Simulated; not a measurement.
# Cu2Cr4S8, PBE: a self-consistent calculation at fixed positions

Program: an electronic-structure code (development build), plane waves with its own PAW datasets. The cell matches entry 9012047 of the Crystallography Open Database, at 0.988 times its volume per atom.

## Input

Lengths are in Å, energies in eV and positions fractional. Keys for the starting density, mixing and convergence are left out.

```yaml
crystal:
  lattice:
    - [0.0, 4.886885, 4.886885]
    - [4.886885, 0.0, 4.886885]
    - [4.886885, 4.886885, 0.0]
  atoms:
    - { symbol: Cu, position: [0.0, 0.0, 0.0] }
    - { symbol: Cu, position: [0.25, 0.25, 0.25] }
    - { symbol: Cr, position: [0.625, 0.625, 0.625] }
    - { symbol: Cr, position: [0.125, 0.625, 0.625] }
    - { symbol: Cr, position: [0.625, 0.625, 0.125] }
    - { symbol: Cr, position: [0.625, 0.125, 0.625] }
    - { symbol: S, position: [0.3841, 0.3841, 0.3841] }
    - { symbol: S, position: [0.4023, 0.8659, 0.8659] }
    - { symbol: S, position: [0.3841, 0.3841, 0.8477] }
    - { symbol: S, position: [0.8659, 0.4023, 0.8659] }
    - { symbol: S, position: [0.8477, 0.3841, 0.3841] }
    - { symbol: S, position: [0.8659, 0.8659, 0.8659] }
    - { symbol: S, position: [0.3841, 0.8477, 0.3841] }
    - { symbol: S, position: [0.8659, 0.8659, 0.4023] }
kpoints:
  mp_grid: { grid: [3, 3, 3], shift: [0.0, 0.0, 0.0] }
magnetization:
  spin_polarized: false
scf:
  occupations: { method: fermi_dirac }
  lower_state_search: "off"
hamiltonian:
  pseudopotentials: { kind: paw }
  xc: pbe
basis:
  ecutwfc: 420
```

## Result

- Free energy: -33983.6265 eV per cell, -2427.4019 eV per atom (its zero depends on the PAW datasets)
- Energy extrapolated to zero smearing: -33983.2374 eV per cell
- Valence electrons: 142
- k-points at the start of the run: 4
- Spin: not polarised

Electrons near each atom are the smooth valence density's integral over a sphere (radii in Å: Cu 1.40, Cr 1.40, S 1.32). The spheres may overlap, only waves up to 11 Å⁻¹ are summed, and the values aren't ionic charges.

| Atom | Electrons |
|---|---|
| Cu 1 | 18.77 |
| Cu 2 | 18.77 |
| Cr 3 | 13.62 |
| Cr 4 | 13.62 |
| Cr 5 | 13.62 |
| Cr 6 | 13.62 |
| S 7 | 5.48 |
| S 8 | 5.48 |
| S 9 | 5.48 |
| S 10 | 5.48 |
| S 11 | 5.48 |
| S 12 | 5.48 |
| S 13 | 5.48 |
| S 14 | 5.48 |

Long-wave Fourier components of the smooth valence density, as its integral over the cell times exp(-iG·r), in electrons:

| h k l | d, Å | Re | Im |
|---|---|---|---|
| 0 0 1 | 5.643 | -2.19 | 2.19 |
| 0 1 0 | 5.643 | -2.19 | 2.19 |
| 1 0 0 | 5.643 | -2.19 | 2.19 |
| 1 1 1 | 5.643 | -2.19 | -2.19 |
| 1 2 1 | 3.455 | 31.0 | 0.00 |
| 2 1 1 | 3.455 | 31.0 | 0.00 |
| 0 1 -1 | 3.455 | 31.0 | 0.00 |
| 1 0 -1 | 3.455 | 31.0 | 0.00 |
| 1 1 2 | 3.455 | 31.0 | 0.00 |
| 1 -1 0 | 3.455 | 31.0 | 0.00 |
| 0 1 2 | 2.947 | 27.0 | 27.0 |
| 0 2 1 | 2.947 | 27.0 | 27.0 |
| 1 0 2 | 2.947 | 27.0 | 27.0 |
| 1 1 -1 | 2.947 | 27.0 | -27.0 |

This state isn't known to be the ground state.
